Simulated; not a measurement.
# Be2Cr4O8, PBE: a self-consistent calculation at fixed positions

Program: an electronic-structure code (development build), plane waves with its own PAW datasets. The cell is disordered. It was generated, and needn't be a real material.

## Input

Lengths are in Å, energies in eV and positions fractional. Keys for the starting density, mixing and convergence are left out.

```yaml
crystal:
  lattice:
    - [5.142617, -0.170878, 1.367012]
    - [0.214821, 5.772178, 0.00156]
    - [-0.128673, 1.261551, 4.975516]
  atoms:
    - { symbol: Be, position: [0.821268, 0.696315, 0.54938] }
    - { symbol: Be, position: [0.301831, 0.17751, 0.910033] }
    - { symbol: Cr, position: [0.939616, 0.505557, 0.997685], spin: 3.0 }
    - { symbol: Cr, position: [0.794118, 0.197849, 0.524932], spin: 3.0 }
    - { symbol: Cr, position: [0.32338, 0.152463, 0.398689], spin: 3.0 }
    - { symbol: Cr, position: [0.690881, 0.929176, 0.067237], spin: 3.0 }
    - { symbol: O, position: [0.035476, 0.955117, 0.252008] }
    - { symbol: O, position: [0.350949, 0.506311, 0.068761] }
    - { symbol: O, position: [0.106092, 0.493474, 0.424077] }
    - { symbol: O, position: [0.339351, 0.491651, 0.629728] }
    - { symbol: O, position: [0.28844, 0.755301, 0.219578] }
    - { symbol: O, position: [0.600304, 0.423301, 0.817441] }
    - { symbol: O, position: [0.556208, 0.50875, 0.30431] }
    - { symbol: O, position: [0.175772, 0.76548, 0.610652] }
kpoints:
  mp_grid: { grid: [4, 3, 4], shift: [0.5, 0.0, 0.0] }
magnetization:
  spin_polarized: true
scf:
  occupations: { method: methfessel_paxton, width: 0.0391 }
hamiltonian:
  pseudopotentials: { kind: paw }
  xc: pbe
total_charge: 2
basis:
  ecutwfc: 420
```

## Result

- Free energy: -18225.2802 eV per cell, -1301.8057 eV per atom (its zero depends on the PAW datasets)
- Energy extrapolated to zero smearing: -18225.2800 eV per cell
- Valence electrons: 106
- k-points at the start of the run: 24
- Spin: collinear
- Total spin moment of the cell: about 5.7 μB

Electrons near each atom are the smooth valence density's integral over a sphere (radii in Å: Be 1.31, Cr 1.40, O 0.95). The spheres may overlap, only waves up to 11 Å⁻¹ are summed, and the values aren't ionic charges. The spin moments are the program's own, from other spheres that don't overlap.

| Atom | Electrons | Spin moment, μB |
|---|---|---|
| Be 1 | 1.66 | 0.00 |
| Be 2 | 1.56 | 0.01 |
| Cr 3 | 12.81 | 3.06 |
| Cr 4 | 12.88 | -2.93 |
| Cr 5 | 12.94 | 2.76 |
| Cr 6 | 12.79 | 3.12 |
| O 7 | 5.47 | -0.06 |
| O 8 | 5.38 | -0.27 |
| O 9 | 5.49 | -0.05 |
| O 10 | 5.36 | -0.01 |
| O 11 | 5.36 | -0.42 |
| O 12 | 5.47 | 0.00 |
| O 13 | 5.43 | -0.20 |
| O 14 | 5.39 | -0.28 |

Long-wave Fourier components of the smooth valence density, as its integral over the cell times exp(-iG·r), in electrons:

| h k l | d, Å | Re | Im |
|---|---|---|---|
| 0 1 0 | 5.593 | -10.6 | -5.86 |
| 1 0 0 | 5.190 | 0.01 | -2.06 |
| 0 0 1 | 4.853 | -4.97 | -16.7 |
| 0 1 1 | 4.226 | -3.18 | 6.81 |
| 1 0 1 | 4.019 | -6.77 | 15.4 |
| 1 -1 0 | 3.907 | -7.70 | 3.17 |
| 1 1 0 | 3.710 | 5.80 | 11.4 |
| 1 1 1 | 3.557 | -17.4 | 6.46 |
| 0 1 -1 | 3.282 | -10.0 | 25.4 |
| 1 0 -1 | 3.207 | 6.77 | 12.4 |
| 1 -1 -1 | 3.054 | -0.46 | 11.4 |
| 1 -1 1 | 3.033 | 2.16 | -0.68 |
| 0 2 0 | 2.796 | 17.9 | -1.15 |
| 0 2 1 | 2.737 | 19.4 | 11.5 |

This state isn't known to be the ground state.
